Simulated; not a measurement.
# Ni2La3N3B2, PBE: a self-consistent calculation at fixed positions

Program: an electronic-structure code (development build), plane waves with its own PAW datasets. The cell is disordered. It was generated, and needn't be a real material.

## Input

Lengths are in Å, energies in eV and positions fractional. Keys for the starting density, mixing and convergence are left out.

```yaml
crystal:
  lattice:
    - [5.349697, 0.670389, 2.288101]
    - [0.339554, 4.739823, -0.31448]
    - [-4.496025, 0.555449, 4.087636]
  atoms:
    - { symbol: Ni, position: [0.064494, 0.784857, 0.225274] }
    - { symbol: Ni, position: [0.04647, 0.111177, 0.938377] }
    - { symbol: La, position: [0.473583, 0.343043, 0.228495] }
    - { symbol: La, position: [0.129672, 0.356161, 0.564248] }
    - { symbol: "N", position: [0.095562, 0.863893, 0.63254] }
    - { symbol: "N", position: [0.7356, 0.478861, 0.635925] }
    - { symbol: "N", position: [0.869585, 0.320644, 0.129259] }
    - { symbol: La, position: [0.555217, 0.823013, 0.895664] }
    - { symbol: B, position: [0.64523, 0.304616, 0.832202] }
    - { symbol: B, position: [0.94955, 0.722483, 0.799215] }
kpoints:
  mp_grid: { grid: [4, 4, 3], shift: [0.0, 0.0, 0.0] }
magnetization:
  spin_polarized: false
scf:
  occupations: { method: fermi_dirac }
  lower_state_search: "off"
hamiltonian:
  pseudopotentials: { kind: paw }
  xc: pbe
basis:
  ecutwfc: 420
```

## Result

- Free energy: -31893.0648 eV per cell, -3189.3065 eV per atom (its zero depends on the PAW datasets)
- Energy extrapolated to zero smearing: -31892.9757 eV per cell
- Valence electrons: 90
- k-points at the start of the run: 26
- Spin: not polarised

Electrons near each atom are the smooth valence density's integral over a sphere (radii in Å: Ni 1.38, La 1.40, N 1.02, B 1.15). The spheres may overlap, only waves up to 11 Å⁻¹ are summed, and the values aren't ionic charges.

| Atom | Electrons |
|---|---|
| Ni 1 | 17.50 |
| Ni 2 | 17.98 |
| La 3 | 8.33 |
| La 4 | 8.49 |
| N 5 | 4.79 |
| N 6 | 4.80 |
| N 7 | 4.74 |
| La 8 | 8.52 |
| B 9 | 3.02 |
| B 10 | 2.79 |

Long-wave Fourier components of the smooth valence density, as its integral over the cell times exp(-iG·r), in electrons:

| h k l | d, Å | Re | Im |
|---|---|---|---|
| 0 0 1 | 5.580 | 16.9 | -2.06 |
| 1 0 0 | 5.293 | 28.2 | -7.71 |
| 1 0 -1 | 4.975 | 11.8 | 6.52 |
| 0 1 0 | 4.697 | 6.15 | -0.85 |
| 1 1 0 | 3.841 | 16.6 | -3.96 |
| 0 1 1 | 3.707 | 22.6 | 0.03 |
| 1 1 -1 | 3.600 | -11.8 | -2.14 |
| 0 1 -1 | 3.490 | 6.60 | -7.50 |
| 1 -1 0 | 3.257 | 9.85 | -11.4 |
| 1 -1 -1 | 3.256 | 23.2 | -0.36 |
| 1 0 1 | 3.240 | 2.25 | -3.17 |
| 1 0 -2 | 3.024 | 1.21 | 4.39 |
| 2 0 -1 | 2.886 | 13.1 | 5.06 |
| 1 1 1 | 2.855 | 25.9 | -16.8 |

This state isn't known to be the ground state.
